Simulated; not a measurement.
# O, a composed functional: a self-consistent calculation at fixed positions

Program: an electronic-structure code (development build), plane waves with its own PAW datasets. The system is an isolated atom, molecule or cluster in a periodic box.

## Input

Lengths are in Å, energies in eV and positions fractional. Keys for the starting density, mixing and convergence are left out.

```yaml
crystal:
  lattice:
    - [7.168259, 0.0, 0.0]
    - [0.0, 7.168259, 0.0]
    - [0.0, 0.0, 7.168259]
  atoms:
    - { symbol: O, position: [0.5, 0.5, 0.5], spin: 2.0 }
kpoints:
  mp_grid: { grid: [1, 1, 1], shift: [0, 0, 0] }
magnetization:
  spin_polarized: true
scf:
  occupations: { method: fermi_dirac }
hamiltonian:
  pseudopotentials: { kind: paw }
  xc:
    exchange: hjs_pbesol
    correlation: pbesol
    exx: { coeff: 0.223, omega: 0.184 }
basis:
  ecutwfc: 420
```

## Result

- Free energy: -556.8712 eV per cell, -556.8712 eV per atom (its zero depends on the PAW datasets)
- Energy extrapolated to zero smearing: -556.8712 eV per cell
- Valence electrons: 6
- k-points at the start of the run: 1
- Spin: collinear
- Total spin moment of the cell: about 2.0 μB

Electrons near each atom are the smooth valence density's integral over a sphere (radii in Å: O 0.95). The spheres may overlap, only waves up to 11 Å⁻¹ are summed, and the values aren't ionic charges. The spin moments are the program's own, from other spheres that don't overlap.

| Atom | Electrons | Spin moment, μB |
|---|---|---|
| O 1 | 5.03 | 2.00 |

Long-wave Fourier components of the smooth valence density, as its integral over the cell times exp(-iG·r), in electrons:

| h k l | d, Å | Re | Im |
|---|---|---|---|
| 0 0 1 | 7.168 | -5.61 | 0.00 |
| 0 1 0 | 7.168 | -5.59 | 0.00 |
| 1 0 0 | 7.168 | -5.63 | 0.00 |
| 0 1 1 | 5.069 | 5.17 | 0.00 |
| 0 1 -1 | 5.069 | 5.31 | 0.00 |
| 1 0 1 | 5.069 | 5.24 | 0.00 |
| 1 0 -1 | 5.069 | 5.31 | 0.00 |
| 1 1 0 | 5.069 | 5.21 | 0.00 |
| 1 -1 0 | 5.069 | 5.30 | 0.00 |
| 1 1 1 | 4.139 | -4.80 | 0.00 |
| 1 1 -1 | 4.139 | -4.99 | 0.00 |
| 1 -1 1 | 4.139 | -5.01 | 0.00 |
| 1 -1 -1 | 4.139 | -4.95 | 0.00 |
| 0 0 2 | 3.584 | 4.65 | 0.00 |

This state isn't known to be the ground state.
